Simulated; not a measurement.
# Cd2Cr4O8, r2SCAN: a self-consistent calculation at fixed positions

Program: an electronic-structure code (development build), plane waves with its own PAW datasets. The cell is disordered. It was generated, and needn't be a real material.

## Input

Lengths are in Å, energies in eV and positions fractional. Keys for the starting density, mixing and convergence are left out.

```yaml
crystal:
  lattice:
    - [5.601041, -0.215445, -1.115104]
    - [0.243703, 5.009924, 0.028928]
    - [-0.166525, 0.591957, 5.867058]
  atoms:
    - { symbol: Cd, position: [0.069691, 0.335245, 0.075661] }
    - { symbol: Cd, position: [0.410307, 0.194553, 0.487403] }
    - { symbol: Cr, position: [0.400361, 0.718295, 0.291293] }
    - { symbol: Cr, position: [0.87608, 0.109484, 0.439458] }
    - { symbol: Cr, position: [0.51176, 0.061196, 0.95487] }
    - { symbol: Cr, position: [0.297683, 0.591706, 0.750109] }
    - { symbol: O, position: [0.017414, 0.796587, 0.264516] }
    - { symbol: O, position: [0.767587, 0.625864, 0.150033] }
    - { symbol: O, position: [0.70167, 0.600504, 0.848118] }
    - { symbol: O, position: [0.583091, 0.367516, 0.19853] }
    - { symbol: O, position: [0.750297, 0.640299, 0.549992] }
    - { symbol: O, position: [0.807911, 0.331357, 0.726356] }
    - { symbol: O, position: [0.128644, 0.987529, 0.787331] }
    - { symbol: O, position: [0.827245, 0.979919, 0.806156] }
kpoints:
  mp_grid: { grid: [3, 4, 3], shift: [0.0, 0.0, 0.5] }
magnetization:
  spin_polarized: false
scf:
  occupations: { method: gaussian, width: 0.0293 }
  lower_state_search: "off"
hamiltonian:
  pseudopotentials: { kind: paw }
  xc: r2scan
basis:
  ecutwfc: 500
```

## Result

- Free energy: -34582.1548 eV per cell, -2470.1539 eV per atom (its zero depends on the PAW datasets)
- Energy extrapolated to zero smearing: -34582.1510 eV per cell
- Valence electrons: 144
- k-points at the start of the run: 19
- Spin: not polarised

Electrons near each atom are the smooth valence density's integral over a sphere (radii in Å: Cd 1.40, Cr 1.40, O 0.95). The spheres may overlap, only waves up to 11 Å⁻¹ are summed, and the values aren't ionic charges.

| Atom | Electrons |
|---|---|
| Cd 1 | 18.78 |
| Cd 2 | 18.92 |
| Cr 3 | 13.09 |
| Cr 4 | 13.01 |
| Cr 5 | 13.04 |
| Cr 6 | 12.90 |
| O 7 | 5.50 |
| O 8 | 5.46 |
| O 9 | 5.45 |
| O 10 | 5.59 |
| O 11 | 5.46 |
| O 12 | 5.54 |
| O 13 | 5.50 |
| O 14 | 5.47 |

Long-wave Fourier components of the smooth valence density, as the integral over the cell of the density times exp(-iG·r), in electrons:

| h k l | d, Å | Re | Im |
|---|---|---|---|
| 0 0 1 | 5.713 | 0.07 | -3.21 |
| 1 0 0 | 5.565 | -7.96 | -2.05 |
| 0 1 0 | 4.986 | -0.43 | -15.8 |
| 1 0 -1 | 4.536 | 11.8 | 0.79 |
| 0 1 1 | 3.978 | -9.80 | 5.26 |
| 1 1 0 | 3.777 | -1.97 | -1.06 |
| 1 -1 0 | 3.653 | -0.46 | 7.23 |
| 1 0 1 | 3.598 | 7.45 | -1.89 |
| 0 1 -1 | 3.568 | -8.33 | -1.49 |
| 1 -1 -1 | 3.459 | -11.8 | 11.6 |
| 1 1 -1 | 3.260 | -9.51 | -13.8 |
| 1 1 1 | 3.051 | -21.5 | -7.24 |
| 0 0 2 | 2.856 | -0.06 | 6.20 |
| 1 0 -2 | 2.815 | -2.96 | 15.6 |

This state isn't known to be the ground state. Spin polarisation was switched off, and a magnetic state may lie much lower.
